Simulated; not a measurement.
# Er7As2Ni2, r2SCAN: a self-consistent calculation at fixed positions

Program: an electronic-structure code (development build), plane waves with its own PAW datasets. The cell is a known structure type with other elements put in, at an estimated volume. It was generated, and needn't be a real material.

## Input

Lengths are in Å, energies in eV and positions fractional. Keys for the starting density, mixing and convergence are left out.

```yaml
crystal:
  lattice:
    - [0.0, 3.745275, 0.0]
    - [7.487719, -1.872637, 4.605106]
    - [7.487719, 1.872637, -4.605106]
  atoms:
    - { symbol: Er, position: [0.3195, 0.8195, 0.1805] }
    - { symbol: Er, position: [0.94043, 0.12545, 0.24459] }
    - { symbol: Er, position: [0.94043, 0.75541, 0.87455] }
    - { symbol: Er, position: [0.58675, 0.73215, 0.55865] }
    - { symbol: Er, position: [0.58675, 0.44135, 0.26785] }
    - { symbol: Er, position: [0.73555, 0.10356, 0.63246] }
    - { symbol: Er, position: [0.73555, 0.36754, 0.89644] }
    - { symbol: As, position: [0.0836, 0.0836, 0.9164] }
    - { symbol: As, position: [0.9824, 0.4824, 0.5176] }
    - { symbol: Ni, position: [0.2472, 0.985, 0.4906] }
    - { symbol: Ni, position: [0.2472, 0.5094, 0.015] }
kpoints:
  mp_grid: { grid: [5, 3, 3], shift: [0.0, 0.0, 0.0] }
magnetization:
  spin_polarized: false
scf:
  occupations: { method: fermi_dirac, width: 0.1362 }
  lower_state_search: standard
hamiltonian:
  pseudopotentials: { kind: paw }
  xc: r2scan
basis:
  ecutwfc: 500
```

## Result

- Free energy: -106104.2302 eV per cell, -9645.8391 eV per atom (its zero depends on the PAW datasets)
- Energy extrapolated to zero smearing: -106102.3322 eV per cell
- Valence electrons: 220
- k-points at the start of the run: 16
- Spin: not polarised

Electrons near each atom are the smooth valence density's integral over a sphere (radii in Å: Er 1.40, As 1.40, Ni 1.38). The spheres may overlap, only waves up to 11 Å⁻¹ are summed, and the values aren't ionic charges.

| Atom | Electrons |
|---|---|
| Er 1 | 19.95 |
| Er 2 | 20.13 |
| Er 3 | 20.13 |
| Er 4 | 20.01 |
| Er 5 | 20.01 |
| Er 6 | 20.04 |
| Er 7 | 20.04 |
| As 8 | 14.18 |
| As 9 | 14.17 |
| Ni 10 | 17.79 |
| Ni 11 | 17.79 |

Long-wave Fourier components of the smooth valence density, as its integral over the cell times exp(-iG·r), in electrons:

| h k l | d, Å | Re | Im |
|---|---|---|---|
| 0 0 1 | 7.845 | 3.01 | -3.90 |
| 0 1 0 | 7.845 | 3.01 | 3.90 |
| 0 1 1 | 7.488 | -27.3 | 0.00 |
| 0 1 -1 | 4.605 | -17.3 | -9.43 |
| 0 1 2 | 4.389 | 0.31 | -0.07 |
| 0 2 1 | 4.389 | 0.31 | 0.07 |
| 0 0 2 | 3.923 | 18.9 | 1.26 |
| 0 2 0 | 3.923 | 18.9 | -1.26 |
| 0 2 2 | 3.744 | 5.22 | 0.00 |
| 1 0 1 | 3.633 | -7.66 | 0.00 |
| 1 -1 0 | 3.633 | -7.66 | 0.00 |
| 1 0 0 | 3.469 | 14.0 | 11.5 |
| 1 -1 1 | 3.469 | 14.0 | -11.5 |
| 1 1 1 | 3.148 | 0.29 | -4.05 |

This state isn't known to be the ground state.
